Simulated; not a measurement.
# Rh5RuB2Gd2, r2SCAN: a self-consistent calculation at fixed positions

Program: an electronic-structure code (development build), plane waves with its own PAW datasets. The cell is a crystal's, with a point defect. It was generated, and needn't be a real material.

## Input

Lengths are in Å, energies in eV and positions fractional. Keys for the starting density, mixing and convergence are left out.

```yaml
crystal:
  lattice:
    - [3.990695, 0.065692, -4.069351]
    - [0.040066, 4.083913, -0.025626]
    - [4.128535, 0.01444, 4.207192]
  atoms:
    - { symbol: Rh, position: [0.257366, 0.519806, 0.743537] }
    - { symbol: Rh, position: [0.777741, 0.542435, 0.258369] }
    - { symbol: Rh, position: [0.988433, 0.965961, 0.532464] }
    - { symbol: Rh, position: [0.50916, 0.98932, 0.970511] }
    - { symbol: Ru, position: [0.294569, 0.493702, 0.249539] }
    - { symbol: Rh, position: [0.738723, 0.520877, 0.713406] }
    - { symbol: B, position: [0.007911, 0.499558, 0.513126] }
    - { symbol: B, position: [0.462171, 0.527597, 0.001763] }
    - { symbol: Gd, position: [0.027678, 0.944389, 0.014608] }
    - { symbol: Gd, position: [0.53146, 0.049736, 0.520124] }
kpoints:
  mp_grid: { grid: [3, 5, 3], shift: [0.0, 0.0, 0.0] }
magnetization:
  spin_polarized: false
scf:
  occupations: { method: fermi_dirac }
  lower_state_search: standard
hamiltonian:
  pseudopotentials: { kind: paw }
  xc: r2scan
basis:
  ecutwfc: 500
```

## Result

- Free energy: -56958.6833 eV per cell, -5695.8683 eV per atom (its zero depends on the PAW datasets)
- Energy extrapolated to zero smearing: -56958.3967 eV per cell
- Valence electrons: 143
- k-points at the start of the run: 23
- Spin: not polarised

Electrons near each atom are the smooth valence density's integral over a sphere (radii in Å: Rh 1.40, Ru 1.40, B 1.15, Gd 1.40). The spheres may overlap, only waves up to 11 Å⁻¹ are summed, and the values aren't ionic charges.

| Atom | Electrons |
|---|---|
| Rh 1 | 16.94 |
| Rh 2 | 16.64 |
| Rh 3 | 16.82 |
| Rh 4 | 16.72 |
| Ru 5 | 15.67 |
| Rh 6 | 16.81 |
| B 7 | 3.91 |
| B 8 | 4.14 |
| Gd 9 | 16.12 |
| Gd 10 | 16.30 |

Long-wave Fourier components of the smooth valence density, as its integral over the cell times exp(-iG·r), in electrons:

| h k l | d, Å | Re | Im |
|---|---|---|---|
| 0 0 1 | 5.893 | -4.66 | 7.13 |
| 1 0 0 | 5.697 | -2.89 | 2.93 |
| 1 0 -1 | 4.136 | -4.70 | -5.83 |
| 0 1 0 | 4.083 | -4.00 | 10.9 |
| 1 0 1 | 4.057 | -3.07 | -11.4 |
| 0 1 1 | 3.365 | 3.75 | 9.33 |
| 1 1 0 | 3.356 | -0.39 | 10.7 |
| 0 1 -1 | 3.348 | 3.97 | 1.70 |
| 1 -1 0 | 3.283 | 4.14 | -7.76 |
| 0 0 2 | 2.947 | 2.32 | -9.69 |
| 1 1 -1 | 2.925 | 3.19 | -4.95 |
| 1 1 1 | 2.907 | 0.25 | -2.38 |
| 1 -1 -1 | 2.887 | 2.67 | 6.57 |
| 1 -1 1 | 2.850 | -1.64 | -2.85 |

This state isn't known to be the ground state.
